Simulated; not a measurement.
# Ta2I4O2, a composed functional: a self-consistent calculation at fixed positions

Program: an electronic-structure code (development build), plane waves with its own PAW datasets. The cell is a slab in vacuum. It was generated, and needn't be a real material.

## Input

Lengths are in Å, energies in eV and positions fractional. Keys for the starting density, mixing and convergence are left out.

```yaml
crystal:
  lattice:
    - [7.637834, 0.0, 0.0]
    - [0.135144, 3.891132, 0.0]
    - [0.0, 0.0, 17.100202]
  atoms:
    - { symbol: Ta, position: [0.964417, 0.420938, 0.374186] }
    - { symbol: Ta, position: [0.56443, 0.415065, 0.37329] }
    - { symbol: I, position: [0.976276, 0.044673, 0.054235] }
    - { symbol: I, position: [0.238459, 0.496669, 0.25773] }
    - { symbol: I, position: [0.459069, 0.062871, 0.075455] }
    - { symbol: I, position: [0.760357, 0.474596, 0.247605] }
    - { symbol: O, position: [0.971402, 0.936178, 0.377548] }
    - { symbol: O, position: [0.563844, 0.92207, 0.371485] }
kpoints:
  mp_grid: { grid: [3, 5, 1], shift: [0.0, 0.0, 0.0] }
magnetization:
  spin_polarized: false
scf:
  occupations: { method: fermi_dirac }
  lower_state_search: "off"
hamiltonian:
  pseudopotentials: { kind: paw }
  xc: { exchange: { b88: 0.48, rpbe: 0.52 }, correlation: pbe }
basis:
  ecutwfc: 420
```

## Result

- Free energy: -51162.1479 eV per cell, -6395.2685 eV per atom (its zero depends on the PAW datasets)
- Energy extrapolated to zero smearing: -51162.0424 eV per cell
- Valence electrons: 106
- k-points at the start of the run: 8
- Spin: not polarised

Electrons near each atom are the smooth valence density's integral over a sphere (radii in Å: Ta 1.40, I 1.40, O 0.95). The spheres may overlap, only waves up to 11 Å⁻¹ are summed, and the values aren't ionic charges.

| Atom | Electrons |
|---|---|
| Ta 1 | 11.37 |
| Ta 2 | 11.34 |
| I 3 | 14.91 |
| I 4 | 15.05 |
| I 5 | 14.92 |
| I 6 | 15.16 |
| O 7 | 5.76 |
| O 8 | 5.75 |

Long-wave Fourier components of the smooth valence density, as the integral over the cell of the density times exp(-iG·r), in electrons:

| h k l | d, Å | Re | Im |
|---|---|---|---|
| 0 0 1 | 17.100 | 4.09 | -73.0 |
| 0 0 2 | 8.550 | -10.5 | 13.3 |
| 1 0 0 | 7.633 | 3.49 | 8.75 |
| 1 0 1 | 6.970 | 6.30 | -8.52 |
| 1 0 -1 | 6.970 | -6.02 | -6.70 |
| 0 0 3 | 5.700 | 34.3 | -19.9 |
| 1 0 2 | 5.694 | -7.99 | 2.93 |
| 1 0 -2 | 5.694 | 11.0 | -3.82 |
| 1 0 3 | 4.567 | 9.62 | 6.46 |
| 1 0 -3 | 4.567 | 0.64 | 2.15 |
| 0 0 4 | 4.275 | -4.51 | -27.4 |
| 0 1 0 | 3.891 | -6.27 | -14.0 |
| 2 0 0 | 3.817 | 19.0 | 5.08 |
| 0 1 1 | 3.794 | 16.5 | 13.7 |

This state isn't known to be the ground state.
